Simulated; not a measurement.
# SiCaO4Li2, PBE: a self-consistent calculation at fixed positions

Program: an electronic-structure code (development build), plane waves with its own PAW datasets. The cell is a slab in vacuum. It was generated, and needn't be a real material.

## Input

Lengths are in Å, energies in eV and positions fractional. Keys for the starting density, mixing and convergence are left out.

```yaml
crystal:
  lattice:
    - [4.67429, 0.0, 0.0]
    - [-2.119467, 4.452847, 0.0]
    - [0.0, 0.0, 12.914922]
  atoms:
    - { symbol: Si, position: [0.814938, 0.123182, 0.126336] }
    - { symbol: Ca, position: [0.161816, 0.809442, 0.278965] }
    - { symbol: O, position: [0.017386, 0.280692, 0.225161] }
    - { symbol: O, position: [0.014928, 0.359885, 0.025536] }
    - { symbol: O, position: [0.802875, 0.779358, 0.116632] }
    - { symbol: O, position: [0.481799, 0.102565, 0.142731] }
    - { symbol: Li, position: [0.174854, 0.808783, 0.052726] }
    - { symbol: Li, position: [0.475148, 0.446905, 0.204998] }
kpoints:
  mp_grid: { grid: [4, 4, 1], shift: [0.5, 0.0, 0.0] }
magnetization:
  spin_polarized: false
scf:
  occupations: { method: fermi_dirac }
  lower_state_search: "off"
hamiltonian:
  pseudopotentials: { kind: paw }
  xc: pbe
basis:
  ecutwfc: 420
```

## Result

- Free energy: -5137.4832 eV per cell, -642.1854 eV per atom (its zero depends on the PAW datasets)
- Energy extrapolated to zero smearing: -5137.4150 eV per cell
- Valence electrons: 44
- k-points at the start of the run: 8
- Spin: not polarised

Electrons near each atom are the smooth valence density's integral over a sphere (radii in Å: Si 1.40, Ca 1.40, O 0.95, Li 1.40). The spheres may overlap, only waves up to 11 Å⁻¹ are summed, and the values aren't ionic charges.

| Atom | Electrons |
|---|---|
| Si 1 | 7.46 |
| Ca 2 | 8.38 |
| O 3 | 5.82 |
| O 4 | 5.61 |
| O 5 | 5.75 |
| O 6 | 5.92 |
| Li 7 | 3.39 |
| Li 8 | 3.42 |

Long-wave Fourier components of the smooth valence density, as its integral over the cell times exp(-iG·r), in electrons:

| h k l | d, Å | Re | Im |
|---|---|---|---|
| 0 0 1 | 12.915 | 19.6 | -31.0 |
| 0 0 2 | 6.457 | -8.70 | -18.0 |
| 0 1 0 | 4.453 | 3.48 | -1.01 |
| 0 0 3 | 4.305 | -4.02 | 0.13 |
| 1 0 0 | 4.221 | 10.4 | -3.08 |
| 0 1 1 | 4.210 | 0.96 | -7.57 |
| 0 1 -1 | 4.210 | -0.18 | 0.90 |
| 1 -1 0 | 4.054 | -5.99 | -0.51 |
| 1 0 1 | 4.012 | 0.82 | -2.45 |
| 1 0 -1 | 4.012 | 7.43 | 8.46 |
| 1 -1 1 | 3.868 | -4.37 | 5.85 |
| 1 -1 -1 | 3.868 | 0.70 | -0.63 |
| 0 1 2 | 3.666 | -6.08 | -4.55 |
| 0 1 -2 | 3.666 | -0.18 | 1.93 |

This state isn't known to be the ground state.
